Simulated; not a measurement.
# Cd2Ce, ωPBEh: a self-consistent calculation at fixed positions

Program: an electronic-structure code (development build), plane waves with its own PAW datasets. The cell is a known structure type with other elements put in, at an estimated volume. It was generated, and needn't be a real material.

## Input

Lengths are in Å, energies in eV and positions fractional. Keys for the starting density, mixing and convergence are left out.

```yaml
crystal:
  lattice:
    - [2.52391027, 4.37153873, 0.0]
    - [-2.52391027, 4.37153873, 0.0]
    - [0.0, 0.0, 3.26444687]
  atoms:
    - { symbol: Cd, position: [0.3333, 0.3334, 0.5], spin: 0.0 }
    - { symbol: Cd, position: [0.6666, 0.6667, 0.5], spin: 0.0 }
    - { symbol: Ce, position: [0.0, 0.0, 0.0], spin: 1.0 }
kpoints:
  mp_grid: { grid: [4, 4, 6], shift: [0, 0, 0] }
magnetization:
  spin_polarized: true
scf:
  occupations: { method: fermi_dirac }
hamiltonian:
  pseudopotentials: { kind: paw }
  xc: wpbeh
basis:
  ecutwfc: 420
```

## Result

- Free energy: -23085.9962 eV per cell, -7695.3321 eV per atom (its zero depends on the PAW datasets)
- Energy extrapolated to zero smearing: -23085.9730 eV per cell
- Valence electrons: 52
- k-points at the start of the run: 28
- Spin: collinear
- Total spin moment of the cell: about 1.1 μB

Electrons near each atom are the smooth valence density's integral over a sphere (radii in Å: Cd 1.40, Ce 1.40). The spheres may overlap, only waves up to 11 Å⁻¹ are summed, and the values aren't ionic charges. The spin moments are the program's own, from other spheres that don't overlap.

| Atom | Electrons | Spin moment, μB |
|---|---|---|
| Cd 1 | 18.86 | 0.00 |
| Cd 2 | 18.86 | 0.00 |
| Ce 3 | 9.37 | 1.06 |

Long-wave Fourier components of the smooth valence density, as its integral over the cell times exp(-iG·r), in electrons:

| h k l | d, Å | Re | Im |
|---|---|---|---|
| 0 1 0 | 4.372 | -9.04 | 0.01 |
| 1 0 0 | 4.372 | -9.04 | -0.01 |
| 1 1 0 | 4.372 | -9.03 | 0.00 |
| 0 0 1 | 3.264 | -23.3 | 0.00 |
| 0 1 1 | 2.616 | 15.6 | 0.00 |
| 0 1 -1 | 2.616 | 15.6 | 0.00 |
| 1 0 1 | 2.616 | 15.6 | 0.00 |
| 1 0 -1 | 2.616 | 15.6 | 0.00 |
| 1 1 1 | 2.616 | 15.6 | 0.00 |
| 1 1 -1 | 2.616 | 15.6 | 0.00 |
| 1 -1 0 | 2.524 | 26.7 | 0.01 |
| 1 2 0 | 2.524 | 26.7 | -0.01 |
| 2 1 0 | 2.524 | 26.7 | 0.01 |
| 0 2 0 | 2.186 | -7.94 | 0.01 |

This state isn't known to be the ground state. A hybrid can settle in a wrong state on a partly filled d or f shell, so these values are doubtful.
